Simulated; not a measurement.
# Pb2Pd4Gd4, PBE: a self-consistent calculation at fixed positions

Program: an electronic-structure code (development build), plane waves with its own PAW datasets. The cell is strained, with displaced atoms. It was generated, and needn't be a real material.

## Input

Lengths are in Å, energies in eV and positions fractional. Keys for the starting density, mixing and convergence are left out.

```yaml
crystal:
  lattice:
    - [8.330565, 0.149342, 0.144172]
    - [0.149342, 7.764279, -0.03523]
    - [0.068923, -0.016842, 3.728278]
  atoms:
    - { symbol: Pb, position: [0.000338, 0.998413, 0.996779] }
    - { symbol: Pb, position: [0.509278, 0.494056, 0.003537] }
    - { symbol: Pd, position: [0.379204, 0.872468, 0.00898] }
    - { symbol: Pd, position: [0.127298, 0.379843, 0.012862] }
    - { symbol: Pd, position: [0.619729, 0.129387, 0.008902] }
    - { symbol: Pd, position: [0.871226, 0.621719, 0.00665] }
    - { symbol: Gd, position: [0.17269, 0.676232, 0.493568] }
    - { symbol: Gd, position: [0.322448, 0.17046, 0.501779] }
    - { symbol: Gd, position: [0.830506, 0.315252, 0.498741] }
    - { symbol: Gd, position: [0.6757, 0.824909, 0.479017] }
kpoints:
  mp_grid: { grid: [2, 3, 5], shift: [0.0, 0.0, 0.5] }
magnetization:
  spin_polarized: false
scf:
  occupations: { method: fermi_dirac }
  lower_state_search: "off"
hamiltonian:
  pseudopotentials: { kind: paw }
  xc: pbe
basis:
  ecutwfc: 420
```

## Result

- Free energy: -89012.7402 eV per cell, -8901.2740 eV per atom (its zero depends on the PAW datasets)
- Energy extrapolated to zero smearing: -89011.0041 eV per cell
- Valence electrons: 172
- k-points at the start of the run: 16
- Spin: not polarised

Electrons near each atom are the smooth valence density's integral over a sphere (radii in Å: Pb 1.40, Pd 1.40, Gd 1.40). The spheres may overlap, only waves up to 11 Å⁻¹ are summed, and the values aren't ionic charges.

| Atom | Electrons |
|---|---|
| Pb 1 | 12.06 |
| Pb 2 | 12.04 |
| Pd 3 | 17.28 |
| Pd 4 | 17.29 |
| Pd 5 | 17.29 |
| Pd 6 | 17.29 |
| Gd 7 | 15.83 |
| Gd 8 | 15.85 |
| Gd 9 | 15.84 |
| Gd 10 | 15.85 |

Long-wave Fourier components of the smooth valence density, as its integral over the cell times exp(-iG·r), in electrons:

| h k l | d, Å | Re | Im |
|---|---|---|---|
| 1 0 0 | 8.322 | -0.12 | 0.50 |
| 0 1 0 | 7.760 | 0.31 | -0.51 |
| 1 1 0 | 5.784 | -21.2 | -0.46 |
| 1 -1 0 | 5.572 | -21.3 | -0.57 |
| 2 0 0 | 4.161 | -10.1 | -1.08 |
| 0 2 0 | 3.880 | -11.5 | -0.40 |
| 0 0 1 | 3.726 | 22.9 | -5.30 |
| 2 1 0 | 3.726 | -1.27 | 1.12 |
| 2 -1 0 | 3.611 | 2.72 | 2.43 |
| 1 2 0 | 3.568 | 3.61 | -1.69 |
| 1 -2 0 | 3.467 | -2.64 | -0.67 |
| 1 0 1 | 3.448 | -0.83 | 1.46 |
| 0 1 -1 | 3.372 | -3.24 | -0.14 |
| 1 0 -1 | 3.356 | -2.40 | 0.08 |

This state isn't known to be the ground state.
